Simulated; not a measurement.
# Sr2MnO4, r2SCAN: a self-consistent calculation at fixed positions

Program: an electronic-structure code (development build), plane waves with its own PAW datasets. The cell is strained, with displaced atoms. It was generated, and needn't be a real material.

## Input

Lengths are in Å, energies in eV and positions fractional. Keys for the starting density, mixing and convergence are left out.

```yaml
crystal:
  lattice:
    - [-0.011565, 3.706404, 1.7e-05]
    - [3.714299, -0.011565, -0.033408]
    - [1.906486, 1.847391, -6.136136]
  atoms:
    - { symbol: Sr, position: [0.355978, 0.346267, 0.271623] }
    - { symbol: Sr, position: [0.638181, 0.67405, 0.692881] }
    - { symbol: Mn, position: [0.005126, 0.984613, 0.993772] }
    - { symbol: O, position: [0.462572, 0.994486, 0.014743] }
    - { symbol: O, position: [0.984609, 0.490143, 0.000754] }
    - { symbol: O, position: [0.151805, 0.150246, 0.679153] }
    - { symbol: O, position: [0.820817, 0.857514, 0.328693] }
kpoints:
  mp_grid: { grid: [5, 5, 3], shift: [0.0, 0.0, 0.5] }
magnetization:
  spin_polarized: true
scf:
  occupations: { method: fermi_dirac, width: 0.0756 }
hamiltonian:
  pseudopotentials: { kind: paw }
  xc: r2scan
basis:
  ecutwfc: 500
```

## Result

- Free energy: -13296.8628 eV per cell, -1899.5518 eV per atom (its zero depends on the PAW datasets)
- Energy extrapolated to zero smearing: -13296.8627 eV per cell
- Valence electrons: 59
- k-points at the start of the run: 38
- Spin: collinear
- Total spin moment of the cell: about 3.0 μB

Electrons near each atom are the smooth valence density's integral over a sphere (radii in Å: Sr 1.40, Mn 1.40, O 0.95). The spheres may overlap, only waves up to 11 Å⁻¹ are summed, and the values aren't ionic charges. The spin moments are the program's own, from other spheres that don't overlap.

| Atom | Electrons | Spin moment, μB |
|---|---|---|
| Sr 1 | 8.25 | 0.00 |
| Sr 2 | 8.23 | 0.00 |
| Mn 3 | 16.07 | 2.29 |
| O 4 | 5.87 | 0.10 |
| O 5 | 5.85 | 0.09 |
| O 6 | 5.71 | 0.03 |
| O 7 | 5.71 | 0.00 |

Long-wave Fourier components of the smooth valence density, as the integral over the cell of the density times exp(-iG·r), in electrons:

| h k l | d, Å | Re | Im |
|---|---|---|---|
| 0 0 1 | 6.119 | 15.6 | -0.37 |
| 0 1 1 | 3.572 | 7.43 | 0.34 |
| 1 0 1 | 3.547 | 9.89 | -0.72 |
| 1 0 0 | 3.547 | 9.17 | -0.74 |
| 0 1 0 | 3.536 | 11.3 | 1.18 |
| 0 0 2 | 3.059 | 5.57 | -1.64 |
| 0 1 2 | 2.771 | 8.01 | 2.63 |
| 1 0 2 | 2.743 | 8.52 | 2.12 |
| 1 0 -1 | 2.743 | 8.79 | -3.31 |
| 0 1 -1 | 2.722 | 8.89 | -0.57 |
| 1 -1 0 | 2.632 | 17.1 | -0.66 |
| 1 1 1 | 2.615 | 17.1 | 0.41 |
| 1 -1 -1 | 2.429 | -3.85 | -3.33 |
| 1 1 2 | 2.416 | -3.97 | 0.11 |

This state isn't known to be the ground state.
